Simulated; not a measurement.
# Ti2O4, r2SCAN +U: a self-consistent calculation at fixed positions

Program: an electronic-structure code (development build), plane waves with its own PAW datasets. The cell is strained, with displaced atoms. It was generated, and needn't be a real material.

## Input

Lengths are in Å, energies in eV and positions fractional. Keys for the starting density, mixing and convergence are left out.

```yaml
crystal:
  lattice:
    - [-1.91215478, 1.89474182, 4.76826578]
    - [1.93195185, -1.9420951, 4.79495646]
    - [1.91315545, 1.94309578, -4.78708759]
  atoms:
    - { symbol: Ti, position: [0.00180499, 0.98690515, 0.99166177], spin: 1.0 }
    - { symbol: Ti, position: [0.73410329, 0.2345624, 0.46870774], spin: 1.0 }
    - { symbol: O, position: [0.18206448, 0.21611165, 0.04291638], spin: 0.0 }
    - { symbol: O, position: [0.93686891, 0.40848664, 0.4954203], spin: 0.0 }
    - { symbol: O, position: [0.5728089, 0.06045404, 0.51675641], spin: 0.0 }
    - { symbol: O, position: [0.81799238, 0.82003584, 0.00512751], spin: 0.0 }
kpoints:
  mp_grid: { grid: [5, 5, 7], shift: [0.5, 0.0, 0.5] }
magnetization:
  spin_polarized: true
scf:
  occupations: { method: fermi_dirac }
hamiltonian:
  pseudopotentials: { kind: paw }
  xc: r2scan
  hubbard:
    projectors: all-electron-ortho-atomic
    sites:
      - { species: Ti, l: d, u_eff: 3.83 }
      - { species: O, l: p, u_eff: 4.86 }
basis:
  ecutwfc: 500
```

## Result

- Free energy: -7275.5196 eV per cell, -1212.5866 eV per atom (its zero depends on the PAW datasets)
- Energy extrapolated to zero smearing: -7275.5196 eV per cell
- Valence electrons: 48
- k-points at the start of the run: 88
- Spin: collinear, with every site's spin moment under 0.01 μB

Electrons near each atom are the smooth valence density's integral over a sphere (radii in Å: Ti 1.40, O 0.95). The spheres may overlap, only waves up to 11 Å⁻¹ are summed, and the values aren't ionic charges.

| Atom | Electrons |
|---|---|
| Ti 1 | 12.43 |
| Ti 2 | 12.32 |
| O 3 | 5.97 |
| O 4 | 6.01 |
| O 5 | 5.94 |
| O 6 | 5.98 |

Long-wave Fourier components of the smooth valence density, as its integral over the cell times exp(-iG·r), in electrons:

| h k l | d, Å | Re | Im |
|---|---|---|---|
| 1 1 -1 | 4.781 | 0.26 | 0.68 |
| 0 1 -1 | 3.574 | 12.4 | 12.2 |
| 0 1 0 | 3.573 | 12.3 | -12.2 |
| 1 0 -1 | 3.562 | 12.3 | -11.1 |
| 1 0 0 | 3.550 | 11.3 | 11.9 |
| 0 0 1 | 2.717 | -0.02 | -1.92 |
| 1 -1 0 | 2.716 | -0.04 | 1.44 |
| 1 2 -2 | 2.464 | -4.23 | 1.17 |
| 1 2 -1 | 2.459 | -0.58 | -0.53 |
| 2 1 -2 | 2.449 | -0.44 | -3.24 |
| 2 1 -1 | 2.440 | -1.76 | 1.48 |
| 2 2 -2 | 2.391 | 9.27 | -0.04 |
| 0 2 -1 | 2.371 | 1.31 | -0.09 |
| 1 1 -2 | 2.366 | 1.86 | -2.89 |

This state isn't known to be the ground state.
